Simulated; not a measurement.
# Sr2Zn2Si2Se8, a composed functional: a self-consistent calculation at fixed positions

Program: an electronic-structure code (development build), plane waves with its own PAW datasets. The cell is a known structure type with other elements put in, then strained and with its atoms displaced. It was generated, and needn't be a real material.

## Input

Lengths are in Å, energies in eV and positions fractional. Keys for the starting density, mixing and convergence are left out.

```yaml
crystal:
  lattice:
    - [-10.556066, -0.140817, 0.113679]
    - [-0.104752, -5.191782, 3.369963]
    - [0.034326, 5.128717, 3.269423]
  atoms:
    - { symbol: Sr, position: [0.994758, 0.019866, 0.025537] }
    - { symbol: Sr, position: [0.49209, 0.023064, 0.038446] }
    - { symbol: Zn, position: [0.254183, 0.578933, 0.251292] }
    - { symbol: Zn, position: [0.748727, 0.261348, 0.610015] }
    - { symbol: Si, position: [0.25906, 0.316664, 0.713625] }
    - { symbol: Si, position: [0.761963, 0.742034, 0.293589] }
    - { symbol: Se, position: [0.578839, 0.928923, 0.459138] }
    - { symbol: Se, position: [0.426193, 0.469463, 0.909516] }
    - { symbol: Se, position: [0.917407, 0.911483, 0.47447] }
    - { symbol: Se, position: [0.06381, 0.472145, 0.916931] }
    - { symbol: Se, position: [0.242406, 0.883201, 0.699369] }
    - { symbol: Se, position: [0.761043, 0.711722, 0.904776] }
    - { symbol: Se, position: [0.262998, 0.183631, 0.341324] }
    - { symbol: Se, position: [0.747987, 0.327298, 0.161196] }
kpoints:
  mp_grid: { grid: [2, 3, 3], shift: [0.5, 0.5, 0.0] }
magnetization:
  spin_polarized: false
scf:
  occupations: { method: fermi_dirac }
  lower_state_search: "off"
hamiltonian:
  pseudopotentials: { kind: paw }
  xc: { exchange: { slater: 0.45, rpbe: 0.55 }, correlation: vwn5 }
basis:
  ecutwfc: 420
```

## Result

- Free energy: -58589.5258 eV per cell, -4184.9661 eV per atom (its zero depends on the PAW datasets)
- Energy extrapolated to zero smearing: -58589.5257 eV per cell
- Valence electrons: 180
- k-points at the start of the run: 9
- Spin: not polarised

Electrons near each atom are the smooth valence density's integral over a sphere (radii in Å: Sr 1.40, Zn 1.40, Si 1.40, Se 1.40). The spheres may overlap, only waves up to 11 Å⁻¹ are summed, and the values aren't ionic charges.

| Atom | Electrons |
|---|---|
| Sr 1 | 8.03 |
| Sr 2 | 8.02 |
| Zn 3 | 11.00 |
| Zn 4 | 10.99 |
| Si 5 | 3.90 |
| Si 6 | 4.06 |
| Se 7 | 15.18 |
| Se 8 | 15.23 |
| Se 9 | 15.37 |
| Se 10 | 15.05 |
| Se 11 | 15.01 |
| Se 12 | 15.16 |
| Se 13 | 15.32 |
| Se 14 | 15.09 |

Long-wave Fourier components of the smooth valence density, as its integral over the cell times exp(-iG·r), in electrons:

| h k l | d, Å | Re | Im |
|---|---|---|---|
| 1 0 0 | 10.552 | 0.26 | 1.96 |
| 0 1 0 | 5.630 | 7.01 | -1.03 |
| 0 0 1 | 5.535 | 8.81 | -0.39 |
| 2 0 0 | 5.276 | -34.0 | 6.21 |
| 0 1 -1 | 5.158 | -28.1 | 2.64 |
| 1 1 0 | 5.035 | -3.53 | 10.8 |
| 1 0 1 | 4.908 | 3.89 | 3.06 |
| 1 -1 0 | 4.902 | 1.41 | 2.40 |
| 1 0 -1 | 4.895 | -0.20 | -4.13 |
| 1 1 -1 | 4.683 | -8.85 | -8.13 |
| 1 -1 1 | 4.586 | 9.67 | -1.42 |
| 2 1 0 | 3.913 | 11.3 | 7.51 |
| 2 0 1 | 3.825 | 15.0 | 10.5 |
| 2 0 -1 | 3.812 | 13.7 | -7.23 |

This state isn't known to be the ground state.
